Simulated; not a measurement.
# LaPd2P2, r2SCAN: a self-consistent calculation at fixed positions

Program: an electronic-structure code (development build), plane waves with its own PAW datasets. The cell is a known structure type with other elements put in, then strained and with its atoms displaced. It was generated, and needn't be a real material.

## Input

Lengths are in Å, energies in eV and positions fractional. Keys for the starting density, mixing and convergence are left out.

```yaml
crystal:
  lattice:
    - [0.012451, 4.439144, 0.029615]
    - [4.432962, 0.012451, 0.007914]
    - [2.213581, 2.19165, -5.138814]
  atoms:
    - { symbol: La, position: [0.075236, 0.084449, 0.992327] }
    - { symbol: Pd, position: [0.709862, 0.319366, 0.450388] }
    - { symbol: Pd, position: [0.237461, 0.757559, 0.453629] }
    - { symbol: P, position: [0.320801, 0.417325, 0.259914] }
    - { symbol: P, position: [0.570281, 0.569129, 0.772128] }
kpoints:
  mp_grid: { grid: [5, 5, 4], shift: [0.5, 0.0, 0.0] }
magnetization:
  spin_polarized: false
scf:
  occupations: { method: fermi_dirac }
  lower_state_search: "off"
hamiltonian:
  pseudopotentials: { kind: paw }
  xc: r2scan
basis:
  ecutwfc: 500
```

## Result

- Free energy: -21758.2625 eV per cell, -4351.6525 eV per atom (its zero depends on the PAW datasets)
- Energy extrapolated to zero smearing: -21758.2269 eV per cell
- Valence electrons: 57
- k-points at the start of the run: 51
- Spin: not polarised

Electrons near each atom are the smooth valence density's integral over a sphere (radii in Å: La 1.40, Pd 1.40, P 1.39). The spheres may overlap, only waves up to 11 Å⁻¹ are summed, and the values aren't ionic charges.

| Atom | Electrons |
|---|---|
| La 1 | 8.23 |
| Pd 2 | 17.43 |
| Pd 3 | 17.47 |
| P 4 | 4.92 |
| P 5 | 4.53 |

Long-wave Fourier components of the smooth valence density, as the integral over the cell of the density times exp(-iG·r), in electrons:

| h k l | d, Å | Re | Im |
|---|---|---|---|
| 0 0 1 | 5.157 | -21.7 | -8.82 |
| 1 0 0 | 4.097 | -0.96 | -4.57 |
| 0 1 0 | 4.078 | -5.26 | -1.98 |
| 0 1 1 | 4.067 | 7.64 | -2.42 |
| 1 0 1 | 4.058 | 3.79 | -2.38 |
| 1 1 1 | 3.145 | -17.6 | -7.89 |
| 1 -1 0 | 3.128 | -13.5 | -7.86 |
| 1 0 -1 | 2.736 | 6.22 | -1.05 |
| 0 1 -1 | 2.721 | 7.56 | -3.89 |
| 0 1 2 | 2.712 | 1.80 | -3.16 |
| 1 0 2 | 2.701 | 3.14 | -2.58 |
| 1 1 0 | 2.700 | 23.6 | -3.97 |
| 1 -1 -1 | 2.683 | 23.0 | 1.82 |
| 1 1 2 | 2.671 | 19.5 | 8.07 |

This state isn't known to be the ground state.
